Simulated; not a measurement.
# TbS3Co, r2SCAN: a self-consistent calculation at fixed positions

Program: an electronic-structure code (development build), plane waves with its own PAW datasets. The cell is a known structure type with other elements put in, at an estimated volume. It was generated, and needn't be a real material.

## Input

Lengths are in Å, energies in eV and positions fractional. Keys for the starting density, mixing and convergence are left out.

```yaml
crystal:
  lattice:
    - [4.332668, 0.0, 0.0]
    - [0.0, 4.332668, 0.0]
    - [0.0, 0.0, 4.332668]
  atoms:
    - { symbol: Tb, position: [0.0, 0.0, 0.0] }
    - { symbol: S, position: [0.5, 0.5, 0.0] }
    - { symbol: S, position: [0.0, 0.5, 0.5] }
    - { symbol: S, position: [0.5, 0.0, 0.5] }
    - { symbol: Co, position: [0.5, 0.5, 0.5] }
kpoints:
  mp_grid: { grid: [4, 4, 4], shift: [0.5, 0.5, 0.5] }
magnetization:
  spin_polarized: false
scf:
  occupations: { method: fermi_dirac, width: 0.095 }
  lower_state_search: standard
hamiltonian:
  pseudopotentials: { kind: paw }
  xc: r2scan
basis:
  ecutwfc: 500
```

## Result

- Free energy: -17804.7502 eV per cell, -3560.9500 eV per atom (its zero depends on the PAW datasets)
- Energy extrapolated to zero smearing: -17804.7275 eV per cell
- Valence electrons: 54
- k-points at the start of the run: 32 (the crystal's symmetry wasn't imposed)
- Spin: not polarised

Electrons near each atom are the smooth valence density's integral over a sphere (radii in Å: Tb 1.40, S 1.32, Co 1.39). The spheres may overlap, only waves up to 11 Å⁻¹ are summed, and the values aren't ionic charges.

| Atom | Electrons |
|---|---|
| Tb 1 | 16.69 |
| S 2 | 5.62 |
| S 3 | 5.62 |
| S 4 | 5.62 |
| Co 5 | 17.73 |

Long-wave Fourier components of the smooth valence density, as its integral over the cell times exp(-iG·r), in electrons:

| h k l | d, Å | Re | Im |
|---|---|---|---|
| 0 0 1 | 4.333 | -4.14 | 0.00 |
| 0 1 0 | 4.333 | -4.14 | 0.00 |
| 1 0 0 | 4.333 | -4.14 | 0.00 |
| 0 1 1 | 3.064 | 21.6 | 0.00 |
| 0 1 -1 | 3.064 | 21.6 | 0.00 |
| 1 0 1 | 3.064 | 21.6 | 0.00 |
| 1 0 -1 | 3.064 | 21.6 | 0.00 |
| 1 1 0 | 3.064 | 21.6 | 0.00 |
| 1 -1 0 | 3.064 | 21.6 | 0.00 |
| 1 1 1 | 2.502 | 3.97 | 0.00 |
| 1 1 -1 | 2.502 | 3.97 | 0.00 |
| 1 -1 1 | 2.502 | 3.97 | 0.00 |
| 1 -1 -1 | 2.502 | 3.97 | 0.00 |
| 0 0 2 | 2.166 | 22.2 | 0.00 |

This state isn't known to be the ground state.
